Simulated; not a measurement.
# B4COBr6, PBE: a self-consistent calculation at fixed positions

Program: an electronic-structure code (development build), plane waves with its own PAW datasets. The cell is a known structure type with other elements put in, then strained and with its atoms displaced. It was generated, and needn't be a real material.

## Input

Lengths are in Å, energies in eV and positions fractional. Keys for the starting density, mixing and convergence are left out.

```yaml
crystal:
  lattice:
    - [5.663357, 3.248356, 2.587711]
    - [-5.703224, 3.294438, 2.616949]
    - [0.019975, -6.543884, 2.603718]
  atoms:
    - { symbol: B, position: [0.299661, 0.292432, 0.298878] }
    - { symbol: B, position: [0.327377, 0.311936, 0.065633] }
    - { symbol: B, position: [0.074479, 0.334909, 0.32451] }
    - { symbol: B, position: [0.310284, 0.064917, 0.319656] }
    - { symbol: C, position: [0.517173, 0.509925, 0.502831] }
    - { symbol: O, position: [0.659883, 0.64186, 0.658352] }
    - { symbol: Br, position: [0.121022, 0.116764, 0.808649] }
    - { symbol: Br, position: [0.798511, 0.113, 0.111644] }
    - { symbol: Br, position: [0.123968, 0.803729, 0.126353] }
    - { symbol: Br, position: [0.528573, 0.53826, 0.073314] }
    - { symbol: Br, position: [0.086201, 0.535598, 0.539117] }
    - { symbol: Br, position: [0.544474, 0.087458, 0.543849] }
kpoints:
  mp_grid: { grid: [3, 3, 3], shift: [0.5, 0.0, 0.0] }
magnetization:
  spin_polarized: false
scf:
  occupations: { method: fermi_dirac }
  lower_state_search: "off"
hamiltonian:
  pseudopotentials: { kind: paw }
  xc: pbe
basis:
  ecutwfc: 420
```

## Result

- Free energy: -18141.1097 eV per cell, -1511.7591 eV per atom (its zero depends on the PAW datasets)
- Energy extrapolated to zero smearing: -18141.1097 eV per cell
- Valence electrons: 64
- k-points at the start of the run: 14
- Spin: not polarised

Electrons near each atom are the smooth valence density's integral over a sphere (radii in Å: B 1.15, C 1.06, O 0.95, Br 1.40). The spheres may overlap, only waves up to 11 Å⁻¹ are summed, and the values aren't ionic charges.

| Atom | Electrons |
|---|---|
| B 1 | 3.49 |
| B 2 | 3.51 |
| B 3 | 3.42 |
| B 4 | 3.47 |
| C 5 | 4.93 |
| O 6 | 6.00 |
| Br 7 | 6.38 |
| Br 8 | 6.24 |
| Br 9 | 6.39 |
| Br 10 | 6.36 |
| Br 11 | 6.42 |
| Br 12 | 6.29 |

Long-wave Fourier components of the smooth valence density, as its integral over the cell times exp(-iG·r), in electrons:

| h k l | d, Å | Re | Im |
|---|---|---|---|
| 0 1 0 | 6.137 | -3.16 | -5.79 |
| 0 0 1 | 6.111 | -2.55 | -5.07 |
| 1 0 0 | 6.094 | -3.33 | -5.64 |
| 0 1 -1 | 5.691 | 9.45 | 0.52 |
| 1 -1 0 | 5.683 | 9.40 | -0.58 |
| 1 0 -1 | 5.651 | 9.63 | -0.07 |
| 1 -1 1 | 4.164 | 7.07 | 4.56 |
| 1 -1 -1 | 4.160 | 6.44 | -3.47 |
| 1 1 -1 | 4.154 | 6.10 | 3.75 |
| 0 1 1 | 3.633 | 1.50 | -1.49 |
| 1 1 0 | 3.627 | 0.90 | -0.92 |
| 1 0 1 | 3.625 | -0.56 | -1.56 |
| 0 2 -1 | 3.369 | -13.8 | 1.43 |
| 1 -2 0 | 3.369 | -13.1 | -2.11 |

This state isn't known to be the ground state.
